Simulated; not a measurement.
# SbBa2O6Sc, r2SCAN: a self-consistent calculation at fixed positions

Program: an electronic-structure code (development build), plane waves with its own PAW datasets. The cell is a known structure type with other elements put in, then strained and with its atoms displaced. It was generated, and needn't be a real material.

## Input

Lengths are in Å, energies in eV and positions fractional. Keys for the starting density, mixing and convergence are left out.

```yaml
crystal:
  lattice:
    - [0.141427, 4.09324, 4.19394]
    - [4.283124, 0.037001, 4.298365]
    - [4.258648, 4.17319, 0.061477]
  atoms:
    - { symbol: Sb, position: [0.003804, 0.004424, 0.989004] }
    - { symbol: Ba, position: [0.240919, 0.252002, 0.254344] }
    - { symbol: Ba, position: [0.73639, 0.75702, 0.756231] }
    - { symbol: O, position: [0.770289, 0.234006, 0.222579] }
    - { symbol: O, position: [0.235462, 0.774529, 0.229872] }
    - { symbol: O, position: [0.236285, 0.768006, 0.767345] }
    - { symbol: O, position: [0.760283, 0.242351, 0.764208] }
    - { symbol: O, position: [0.241573, 0.223368, 0.77293] }
    - { symbol: O, position: [0.757661, 0.77031, 0.240772] }
    - { symbol: Sc, position: [0.504009, 0.505127, 0.497104] }
kpoints:
  mp_grid: { grid: [4, 4, 4], shift: [0.0, 0.0, 0.5] }
magnetization:
  spin_polarized: false
scf:
  occupations: { method: fermi_dirac }
  lower_state_search: "off"
hamiltonian:
  pseudopotentials: { kind: paw }
  xc: r2scan
basis:
  ecutwfc: 500
```

## Result

- Free energy: -23993.2058 eV per cell, -2399.3206 eV per atom (its zero depends on the PAW datasets)
- Energy extrapolated to zero smearing: -23993.2058 eV per cell
- Valence electrons: 82
- k-points at the start of the run: 32
- Spin: not polarised

Electrons near each atom are the smooth valence density's integral over a sphere (radii in Å: Sb 1.40, Ba 1.40, O 0.95, Sc 1.40). The spheres may overlap, only waves up to 11 Å⁻¹ are summed, and the values aren't ionic charges.

| Atom | Electrons |
|---|---|
| Sb 1 | 14.26 |
| Ba 2 | 7.36 |
| Ba 3 | 7.37 |
| O 4 | 5.76 |
| O 5 | 5.77 |
| O 6 | 5.78 |
| O 7 | 5.79 |
| O 8 | 5.77 |
| O 9 | 5.73 |
| Sc 10 | 9.53 |

Long-wave Fourier components of the smooth valence density, as its integral over the cell times exp(-iG·r), in electrons:

| h k l | d, Å | Re | Im |
|---|---|---|---|
| 1 1 1 | 4.913 | 6.70 | 0.46 |
| 0 1 0 | 4.854 | 7.32 | -0.09 |
| 0 0 1 | 4.821 | 7.09 | 0.63 |
| 1 0 0 | 4.697 | 5.54 | -0.08 |
| 1 1 0 | 4.213 | 18.4 | -2.44 |
| 0 1 1 | 4.196 | 18.5 | 0.13 |
| 1 0 1 | 4.113 | 18.3 | -0.63 |
| 1 2 1 | 3.034 | 13.2 | -1.34 |
| 1 1 2 | 2.980 | 12.9 | -0.42 |
| 0 1 -1 | 2.960 | 12.8 | -1.39 |
| 2 1 1 | 2.927 | 12.3 | 0.16 |
| 1 0 -1 | 2.916 | 12.4 | -0.39 |
| 1 -1 0 | 2.897 | 12.2 | 0.09 |
| 1 2 2 | 2.572 | 1.19 | 0.55 |

This state isn't known to be the ground state.
